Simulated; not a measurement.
# HgRu2Sn2, r2SCAN: a self-consistent calculation at fixed positions

Program: an electronic-structure code (development build), plane waves with its own PAW datasets. The cell is a known structure type with other elements put in, then strained and with its atoms displaced. It was generated, and needn't be a real material.

## Input

Lengths are in Å, energies in eV and positions fractional. Keys for the starting density, mixing and convergence are left out.

```yaml
crystal:
  lattice:
    - [0.02473, 4.537213, -0.040216]
    - [4.484911, 0.02473, -0.017057]
    - [2.274227, 2.326727, -5.187726]
  atoms:
    - { symbol: Hg, position: [0.001694, 0.996731, 0.999646] }
    - { symbol: Ru, position: [0.745946, 0.248361, 0.488565] }
    - { symbol: Ru, position: [0.238703, 0.737114, 0.510625] }
    - { symbol: Sn, position: [0.350212, 0.353244, 0.278592] }
    - { symbol: Sn, position: [0.668349, 0.616272, 0.703403] }
kpoints:
  mp_grid: { grid: [4, 5, 4], shift: [0.0, 0.5, 0.5] }
magnetization:
  spin_polarized: false
scf:
  occupations: { method: fermi_dirac }
  lower_state_search: "off"
hamiltonian:
  pseudopotentials: { kind: paw }
  xc: r2scan
basis:
  ecutwfc: 500
```

## Result

- Free energy: -37683.8185 eV per cell, -7536.7637 eV per atom (its zero depends on the PAW datasets)
- Energy extrapolated to zero smearing: -37683.7836 eV per cell
- Valence electrons: 80
- k-points at the start of the run: 40
- Spin: not polarised

Electrons near each atom are the smooth valence density's integral over a sphere (radii in Å: Hg 1.40, Ru 1.40, Sn 1.40). The spheres may overlap, only waves up to 11 Å⁻¹ are summed, and the values aren't ionic charges.

| Atom | Electrons |
|---|---|
| Hg 1 | 18.42 |
| Ru 2 | 15.34 |
| Ru 3 | 15.35 |
| Sn 4 | 12.62 |
| Sn 5 | 12.74 |

Long-wave Fourier components of the smooth valence density, as its integral over the cell times exp(-iG·r), in electrons:

| h k l | d, Å | Re | Im |
|---|---|---|---|
| 0 0 1 | 5.158 | -15.2 | -0.33 |
| 1 0 1 | 4.180 | 2.38 | -0.05 |
| 1 0 0 | 4.126 | 4.92 | 0.50 |
| 0 1 1 | 4.124 | 3.32 | -1.40 |
| 0 1 0 | 4.102 | 0.73 | -1.04 |
| 1 1 1 | 3.207 | 9.81 | -0.21 |
| 1 -1 0 | 3.172 | 9.27 | -3.07 |
| 1 0 2 | 2.764 | 22.7 | 0.52 |
| 1 1 2 | 2.745 | 26.0 | 1.43 |
| 0 1 2 | 2.739 | 27.1 | 3.31 |
| 0 1 -1 | 2.719 | 26.3 | 0.81 |
| 1 0 -1 | 2.717 | 23.8 | -1.85 |
| 1 -1 1 | 2.711 | 27.9 | -0.12 |
| 1 1 0 | 2.702 | 25.0 | 1.60 |

This state isn't known to be the ground state.
